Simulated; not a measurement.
# Te4Br2Li2, r2SCAN: a self-consistent calculation at fixed positions

Program: an electronic-structure code (development build), plane waves with its own PAW datasets. The cell is a known structure type with other elements put in, at an estimated volume. It was generated, and needn't be a real material.

## Input

Lengths are in Å, energies in eV and positions fractional. Keys for the starting density, mixing and convergence are left out.

```yaml
crystal:
  lattice:
    - [0.0, 6.633854, 0.0]
    - [6.633854, 0.0, 0.0]
    - [3.316927, 3.316927, -6.104855]
  atoms:
    - { symbol: Te, position: [0.375, 0.35577, 0.75] }
    - { symbol: Te, position: [0.64423, 0.125, 0.25] }
    - { symbol: Te, position: [0.875, 0.89423, 0.75] }
    - { symbol: Te, position: [0.10577, 0.625, 0.25] }
    - { symbol: Br, position: [0.0, 0.0, 0.0] }
    - { symbol: Br, position: [0.75, 0.25, 0.5] }
    - { symbol: Li, position: [0.5, 0.5, 0.0] }
    - { symbol: Li, position: [0.25, 0.75, 0.5] }
kpoints:
  mp_grid: { grid: [3, 3, 3], shift: [0.0, 0.0, 0.5] }
magnetization:
  spin_polarized: false
scf:
  occupations: { method: fermi_dirac }
  lower_state_search: "off"
hamiltonian:
  pseudopotentials: { kind: paw }
  xc: r2scan
basis:
  ecutwfc: 500
```

## Result

- Free energy: -33972.8127 eV per cell, -4246.6016 eV per atom (its zero depends on the PAW datasets)
- Energy extrapolated to zero smearing: -33972.7281 eV per cell
- Valence electrons: 84
- k-points at the start of the run: 6
- Spin: not polarised

Electrons near each atom are the smooth valence density's integral over a sphere (radii in Å: Te 1.40, Br 1.40, Li 1.40). The spheres may overlap, only waves up to 11 Å⁻¹ are summed, and the values aren't ionic charges.

| Atom | Electrons |
|---|---|
| Te 1 | 14.05 |
| Te 2 | 14.05 |
| Te 3 | 14.05 |
| Te 4 | 14.05 |
| Br 5 | 6.09 |
| Br 6 | 6.09 |
| Li 7 | 2.51 |
| Li 8 | 2.51 |

Long-wave Fourier components of the smooth valence density, as its integral over the cell times exp(-iG·r), in electrons:

| h k l | d, Å | Re | Im |
|---|---|---|---|
| 0 1 0 | 5.829 | 5.25 | -5.25 |
| 0 1 1 | 5.829 | 5.25 | 5.25 |
| 1 0 0 | 5.829 | 5.25 | 5.25 |
| 1 0 1 | 5.829 | 5.25 | -5.25 |
| 1 1 0 | 3.720 | 11.5 | 43.8 |
| 1 1 2 | 3.720 | 11.5 | -43.8 |
| 1 -1 1 | 3.720 | 11.5 | 43.8 |
| 1 -1 -1 | 3.720 | 11.5 | -43.8 |
| 0 1 2 | 3.469 | -0.45 | 0.45 |
| 0 1 -1 | 3.469 | -0.45 | -0.45 |
| 1 0 2 | 3.469 | -0.45 | -0.45 |
| 1 0 -1 | 3.469 | -0.45 | 0.45 |
| 0 2 1 | 3.317 | -29.7 | 0.00 |
| 2 0 1 | 3.317 | -29.7 | 0.00 |

This state isn't known to be the ground state.
